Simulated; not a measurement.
# NaCrS2, PBE: a self-consistent calculation at fixed positions

Program: an electronic-structure code (development build), plane waves with its own PAW datasets. The cell is a slab in vacuum. It was generated, and needn't be a real material.

## Input

Lengths are in Å, energies in eV and positions fractional. Keys for the starting density, mixing and convergence are left out.

```yaml
crystal:
  lattice:
    - [3.666006, 0.0, 0.0]
    - [-1.850446, 6.819169, 0.0]
    - [0.0, 0.0, 19.20242539]
  atoms:
    - { symbol: Na, position: [0.675602, 0.411641, 0.46960921] }
    - { symbol: Cr, position: [0.419386, 0.899351, 0.55734758] }
    - { symbol: S, position: [0.340399, 0.781163, 0.44265242] }
    - { symbol: S, position: [0.019102, 0.157709, 0.51812912] }
kpoints:
  mp_grid: { grid: [5, 3, 1], shift: [0.0, 0.5, 0.0] }
magnetization:
  spin_polarized: false
scf:
  occupations: { method: fermi_dirac, width: 0.1266 }
  lower_state_search: "off"
hamiltonian:
  pseudopotentials: { kind: paw }
  xc: pbe
efield:
  axis: 3
  dipole_correction: true
basis:
  ecutwfc: 420
```

## Result

- Free energy: -6666.0932 eV per cell, -1666.5233 eV per atom (its zero depends on the PAW datasets)
- Energy extrapolated to zero smearing: -6665.8907 eV per cell
- Valence electrons: 35
- k-points at the start of the run: 8
- Spin: not polarised

Electrons near each atom are the smooth valence density's integral over a sphere (radii in Å: Na 1.40, Cr 1.40, S 1.32). The spheres may overlap, only waves up to 11 Å⁻¹ are summed, and the values aren't ionic charges.

| Atom | Electrons |
|---|---|
| Na 1 | 8.22 |
| Cr 2 | 12.81 |
| S 3 | 5.06 |
| S 4 | 5.14 |

Long-wave Fourier components of the smooth valence density, as the integral over the cell of the density times exp(-iG·r), in electrons:

| h k l | d, Å | Re | Im |
|---|---|---|---|
| 0 0 1 | 19.202 | -33.0 | 1.75 |
| 0 0 2 | 9.601 | 27.6 | -3.12 |
| 0 1 0 | 6.819 | 7.18 | 3.86 |
| 0 1 1 | 6.426 | -7.47 | 1.63 |
| 0 1 -1 | 6.426 | -5.41 | -7.86 |
| 0 0 3 | 6.401 | -20.1 | 3.86 |
| 0 1 2 | 5.560 | 6.48 | -7.70 |
| 0 1 -2 | 5.560 | 2.36 | 9.93 |
| 0 0 4 | 4.801 | 11.8 | -3.79 |
| 0 1 3 | 4.667 | -4.63 | 13.2 |
| 0 1 -3 | 4.667 | 1.44 | -10.1 |
| 0 1 4 | 3.925 | 2.46 | -17.3 |
| 0 1 -4 | 3.925 | -5.23 | 8.94 |
| 0 0 5 | 3.841 | -4.24 | 2.89 |

This state isn't known to be the ground state. Spin polarisation was switched off, and a magnetic state may lie much lower.
